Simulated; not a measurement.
# S8Cu4Bi4, r2SCAN: a self-consistent calculation at fixed positions

Program: an electronic-structure code (development build), plane waves with its own PAW datasets. The cell is a crystal's, with a point defect. It was generated, and needn't be a real material.

## Input

Lengths are in Å, energies in eV and positions fractional. Keys for the starting density, mixing and convergence are left out.

```yaml
crystal:
  lattice:
    - [6.13791, 0.017036, 0.029173]
    - [0.010871, 3.9227, -0.00916]
    - [0.068993, -0.033947, 14.783763]
  atoms:
    - { symbol: S, position: [0.743009, 0.719942, 0.181397] }
    - { symbol: Cu, position: [0.750438, 0.248951, 0.700063] }
    - { symbol: Cu, position: [0.254366, 0.767389, 0.318509] }
    - { symbol: Cu, position: [0.261451, 0.205756, 0.839928] }
    - { symbol: Bi, position: [0.245143, 0.234641, 0.048902] }
    - { symbol: Bi, position: [0.243235, 0.771609, 0.570024] }
    - { symbol: Bi, position: [0.751785, 0.27047, 0.448298] }
    - { symbol: Bi, position: [0.75335, 0.722729, 0.930834] }
    - { symbol: S, position: [0.681266, 0.251701, 0.088216] }
    - { symbol: S, position: [0.840439, 0.755192, 0.615512] }
    - { symbol: S, position: [0.136324, 0.260581, 0.400363] }
    - { symbol: S, position: [0.373374, 0.74264, 0.912712] }
    - { symbol: S, position: [0.127579, 0.709213, 0.179425] }
    - { symbol: Cu, position: [0.354331, 0.257074, 0.673517] }
    - { symbol: S, position: [0.626045, 0.755394, 0.310674] }
    - { symbol: S, position: [0.856577, 0.270949, 0.827572] }
kpoints:
  mp_grid: { grid: [3, 5, 2], shift: [0.0, 0.0, 0.0] }
magnetization:
  spin_polarized: false
scf:
  occupations: { method: fermi_dirac, width: 0.0188 }
  lower_state_search: "off"
hamiltonian:
  pseudopotentials: { kind: paw }
  xc: r2scan
basis:
  ecutwfc: 500
```

## Result

- Free energy: -83412.9068 eV per cell, -5213.3067 eV per atom (its zero depends on the PAW datasets)
- Energy extrapolated to zero smearing: -83412.9033 eV per cell
- Valence electrons: 184
- k-points at the start of the run: 16
- Spin: not polarised

Electrons near each atom are the smooth valence density's integral over a sphere (radii in Å: S 1.32, Cu 1.40, Bi 1.40). The spheres may overlap, only waves up to 11 Å⁻¹ are summed, and the values aren't ionic charges.

| Atom | Electrons |
|---|---|
| S 1 | 5.44 |
| Cu 2 | 18.87 |
| Cu 3 | 18.66 |
| Cu 4 | 18.50 |
| Bi 5 | 12.66 |
| Bi 6 | 12.86 |
| Bi 7 | 12.70 |
| Bi 8 | 12.92 |
| S 9 | 5.28 |
| S 10 | 5.32 |
| S 11 | 5.37 |
| S 12 | 5.56 |
| S 13 | 5.31 |
| Cu 14 | 18.50 |
| S 15 | 5.46 |
| S 16 | 5.70 |

Long-wave Fourier components of the smooth valence density, as the integral over the cell of the density times exp(-iG·r), in electrons:

| h k l | d, Å | Re | Im |
|---|---|---|---|
| 0 0 1 | 14.783 | -5.87 | 26.2 |
| 0 0 2 | 7.392 | -12.8 | 4.52 |
| 1 0 0 | 6.138 | -7.95 | -21.6 |
| 1 0 1 | 5.688 | -5.58 | -8.09 |
| 1 0 -1 | 5.650 | 4.30 | 7.47 |
| 0 0 3 | 4.928 | 25.1 | 1.12 |
| 1 0 2 | 4.744 | 10.9 | 10.9 |
| 1 0 -2 | 4.700 | -0.12 | 2.91 |
| 0 1 0 | 3.923 | 2.64 | -24.7 |
| 1 0 3 | 3.860 | 0.73 | -7.26 |
| 1 0 -3 | 3.825 | -27.6 | -4.83 |
| 0 1 -1 | 3.796 | -46.4 | -5.16 |
| 0 1 1 | 3.787 | 47.1 | 0.05 |
| 0 0 4 | 3.696 | -23.1 | 3.59 |

This state isn't known to be the ground state.
